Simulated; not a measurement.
# Gd2Pd2P2, HSE06: a self-consistent calculation at fixed positions

Program: an electronic-structure code (development build), plane waves with its own PAW datasets. The cell is a known structure type with other elements put in, at an estimated volume. It was generated, and needn't be a real material.

## Input

Lengths are in Å, energies in eV and positions fractional. Keys for the starting density, mixing and convergence are left out.

```yaml
crystal:
  lattice:
    - [2.06881475, 3.58329001, 0.0]
    - [-2.06881475, 3.58329001, 0.0]
    - [0.0, 0.0, 7.52859839]
  atoms:
    - { symbol: Gd, position: [0.0, 0.0, 0.5], spin: 7.0 }
    - { symbol: Gd, position: [0.0, 0.0, 0.0], spin: 7.0 }
    - { symbol: Pd, position: [0.6667, 0.6666, 0.75], spin: 1.0 }
    - { symbol: Pd, position: [0.3334, 0.3333, 0.25], spin: 1.0 }
    - { symbol: P, position: [0.3333, 0.3334, 0.75], spin: 0.0 }
    - { symbol: P, position: [0.6666, 0.6667, 0.25], spin: 0.0 }
kpoints:
  mp_grid: { grid: [2, 2, 1], shift: [0, 0, 0] }
magnetization:
  spin_polarized: true
scf:
  occupations: { method: gaussian, width: 0.0416 }
hamiltonian:
  pseudopotentials: { kind: paw }
  xc: hse06
total_charge: 1
basis:
  ecutwfc: 420
```

## Result

The hybrid ran on the mesh above. Its free energy and density were then corrected to a 5×5×3 mesh, by adding the change that a PBE run showed between the two meshes.

- Free energy: -34156.7750 eV per cell, -5692.7958 eV per atom (its zero depends on the PAW datasets)
- Valence electrons: 81
- k-points at the start of the run: 3
- Spin: collinear
- Total spin moment of the cell: about 14.0 μB

Electrons near each atom are the smooth valence density's integral over a sphere (radii in Å: Gd 1.40, Pd 1.40, P 1.39). The spheres may overlap, only waves up to 11 Å⁻¹ are summed, and the values aren't ionic charges. The spin moments are the program's own, from other spheres that don't overlap.

| Atom | Electrons | Spin moment, μB |
|---|---|---|
| Gd 1 | 15.55 | 7.02 |
| Gd 2 | 15.55 | 7.02 |
| Pd 3 | 17.59 | -0.04 |
| Pd 4 | 17.59 | -0.04 |
| P 5 | 4.79 | -0.04 |
| P 6 | 4.79 | -0.04 |

Long-wave Fourier components of the smooth valence density, as its integral over the cell times exp(-iG·r), in electrons:

| h k l | d, Å | Re | Im |
|---|---|---|---|
| 0 0 2 | 3.764 | -7.81 | 0.00 |
| 0 1 0 | 3.583 | 8.01 | 0.00 |
| 1 0 0 | 3.583 | 8.01 | 0.00 |
| 1 1 0 | 3.583 | 8.01 | 0.00 |
| 0 1 1 | 3.236 | -17.8 | -0.01 |
| 0 1 -1 | 3.236 | 17.8 | 0.01 |
| 1 0 1 | 3.236 | -17.8 | 0.01 |
| 1 0 -1 | 3.236 | 17.8 | -0.01 |
| 1 1 1 | 3.236 | 17.8 | 0.00 |
| 1 1 -1 | 3.236 | -17.8 | 0.00 |
| 0 1 2 | 2.595 | 29.5 | 0.00 |
| 0 1 -2 | 2.595 | 29.5 | 0.00 |
| 1 0 2 | 2.595 | 29.5 | 0.00 |
| 1 0 -2 | 2.595 | 29.5 | 0.00 |

This state isn't known to be the ground state.
